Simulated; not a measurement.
# Pr4Ge4Ba2, PBE: a self-consistent calculation at fixed positions

Program: an electronic-structure code (development build), plane waves with its own PAW datasets. The cell is a known structure type with other elements put in, at an estimated volume. It was generated, and needn't be a real material.

## Input

Lengths are in Å, energies in eV and positions fractional. Keys for the starting density, mixing and convergence are left out.

```yaml
crystal:
  lattice:
    - [7.92755144, 0.0, 0.0]
    - [0.0, 7.92755144, 0.0]
    - [0.0, 0.0, 4.66914436]
  atoms:
    - { symbol: Pr, position: [0.17829, 0.67829, 0.5], spin: 2.0 }
    - { symbol: Pr, position: [0.32171, 0.17829, 0.5], spin: 2.0 }
    - { symbol: Pr, position: [0.82171, 0.32171, 0.5], spin: 2.0 }
    - { symbol: Pr, position: [0.67829, 0.82171, 0.5], spin: 2.0 }
    - { symbol: Ge, position: [0.37965, 0.87966, 0.0] }
    - { symbol: Ge, position: [0.12034, 0.37965, 0.0] }
    - { symbol: Ge, position: [0.62035, 0.12034, 0.0] }
    - { symbol: Ge, position: [0.87966, 0.62035, 0.0] }
    - { symbol: Ba, position: [0.0, 0.0, 0.0] }
    - { symbol: Ba, position: [0.5, 0.5, 0.0] }
kpoints:
  mp_grid: { grid: [3, 3, 4], shift: [0.5, 0.5, 0.0] }
magnetization:
  spin_polarized: true
scf:
  occupations: { method: fermi_dirac, width: 0.0144 }
hamiltonian:
  pseudopotentials: { kind: paw }
  xc: pbe
basis:
  ecutwfc: 420
```

## Result

- Free energy: -56821.6679 eV per cell, -5682.1668 eV per atom (its zero depends on the PAW datasets)
- Energy extrapolated to zero smearing: -56821.6578 eV per cell
- Valence electrons: 128
- k-points at the start of the run: 19 (the crystal's symmetry wasn't imposed)
- Spin: collinear
- Total spin moment of the cell: about 9.7 μB

Electrons near each atom are the smooth valence density's integral over a sphere (radii in Å: Pr 1.40, Ge 1.40, Ba 1.40). The spheres may overlap, only waves up to 11 Å⁻¹ are summed, and the values aren't ionic charges. The spin moments are the program's own, from other spheres that don't overlap.

| Atom | Electrons | Spin moment, μB |
|---|---|---|
| Pr 1 | 10.42 | 2.27 |
| Pr 2 | 10.42 | 2.27 |
| Pr 3 | 10.42 | 2.27 |
| Pr 4 | 10.42 | 2.27 |
| Ge 5 | 12.91 | -0.04 |
| Ge 6 | 12.91 | -0.04 |
| Ge 7 | 12.91 | -0.04 |
| Ge 8 | 12.91 | -0.04 |
| Ba 9 | 7.48 | 0.02 |
| Ba 10 | 7.48 | 0.02 |

Long-wave Fourier components of the smooth valence density, as its integral over the cell times exp(-iG·r), in electrons:

| h k l | d, Å | Re | Im |
|---|---|---|---|
| 1 1 0 | 5.606 | -19.7 | 0.00 |
| 1 -1 0 | 5.606 | -19.7 | 0.00 |
| 0 0 1 | 4.669 | 24.4 | 0.00 |
| 0 2 0 | 3.964 | -6.34 | 0.00 |
| 2 0 0 | 3.964 | -6.32 | 0.00 |
| 1 1 1 | 3.588 | -8.18 | 0.00 |
| 1 1 -1 | 3.588 | -8.17 | 0.00 |
| 1 -1 1 | 3.588 | -8.18 | 0.00 |
| 1 -1 -1 | 3.588 | -8.17 | 0.00 |
| 1 2 0 | 3.545 | 9.70 | 0.00 |
| 1 -2 0 | 3.545 | -9.70 | 0.00 |
| 2 1 0 | 3.545 | -9.70 | 0.00 |
| 2 -1 0 | 3.545 | 9.69 | 0.00 |
| 0 2 1 | 3.022 | 23.2 | 0.00 |

This state isn't known to be the ground state. An open f shell has many self-consistent states, and a run often ends in a higher one.
